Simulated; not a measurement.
# PHo, a composed functional: a self-consistent calculation at fixed positions

Program: an electronic-structure code (development build), plane waves with its own PAW datasets. The cell is a known structure type with other elements put in, at an estimated volume. It was generated, and needn't be a real material.

## Input

Lengths are in Å, energies in eV and positions fractional. Keys for the starting density, mixing and convergence are left out.

```yaml
crystal:
  lattice:
    - [0.0, 2.840628, 2.840628]
    - [2.840628, 0.0, 2.840628]
    - [2.840628, 2.840628, 0.0]
  atoms:
    - { symbol: P, position: [0.5, 0.5, 0.5] }
    - { symbol: Ho, position: [0.0, 0.0, 0.0] }
kpoints:
  mp_grid: { grid: [6, 6, 6], shift: [0.0, 0.0, 0.0] }
magnetization:
  spin_polarized: false
scf:
  occupations: { method: gaussian, width: 0.0121 }
  lower_state_search: standard
hamiltonian:
  pseudopotentials: { kind: paw }
  xc: { exchange: r2scan, correlation: pbe }
basis:
  ecutwfc: 500
```

## Result

- Free energy: -12088.4447 eV per cell, -6044.2224 eV per atom (its zero depends on the PAW datasets)
- Energy extrapolated to zero smearing: -12088.4426 eV per cell
- Valence electrons: 26
- k-points at the start of the run: 112 (the crystal's symmetry wasn't imposed)
- Spin: not polarised

Electrons near each atom are the smooth valence density's integral over a sphere (radii in Å: P 1.39, Ho 1.40). The spheres may overlap, only waves up to 11 Å⁻¹ are summed, and the values aren't ionic charges.

| Atom | Electrons |
|---|---|
| P 1 | 4.65 |
| Ho 2 | 18.80 |

Long-wave Fourier components of the smooth valence density, as its integral over the cell times exp(-iG·r), in electrons:

| h k l | d, Å | Re | Im |
|---|---|---|---|
| 0 0 1 | 3.280 | 12.0 | 0.00 |
| 0 1 0 | 3.280 | 12.0 | 0.00 |
| 1 0 0 | 3.280 | 12.0 | 0.00 |
| 1 1 1 | 3.280 | 12.0 | 0.00 |
| 0 1 1 | 2.841 | 14.6 | 0.00 |
| 1 0 1 | 2.841 | 14.6 | 0.00 |
| 1 1 0 | 2.841 | 14.6 | 0.00 |
| 0 1 -1 | 2.009 | 9.65 | 0.00 |
| 1 0 -1 | 2.009 | 9.66 | 0.00 |
| 1 1 2 | 2.009 | 9.66 | 0.00 |
| 1 2 1 | 2.009 | 9.65 | 0.00 |
| 1 -1 0 | 2.009 | 9.65 | 0.00 |
| 2 1 1 | 2.009 | 9.66 | 0.00 |
| 0 1 2 | 1.713 | 7.67 | 0.00 |

This state isn't known to be the ground state.
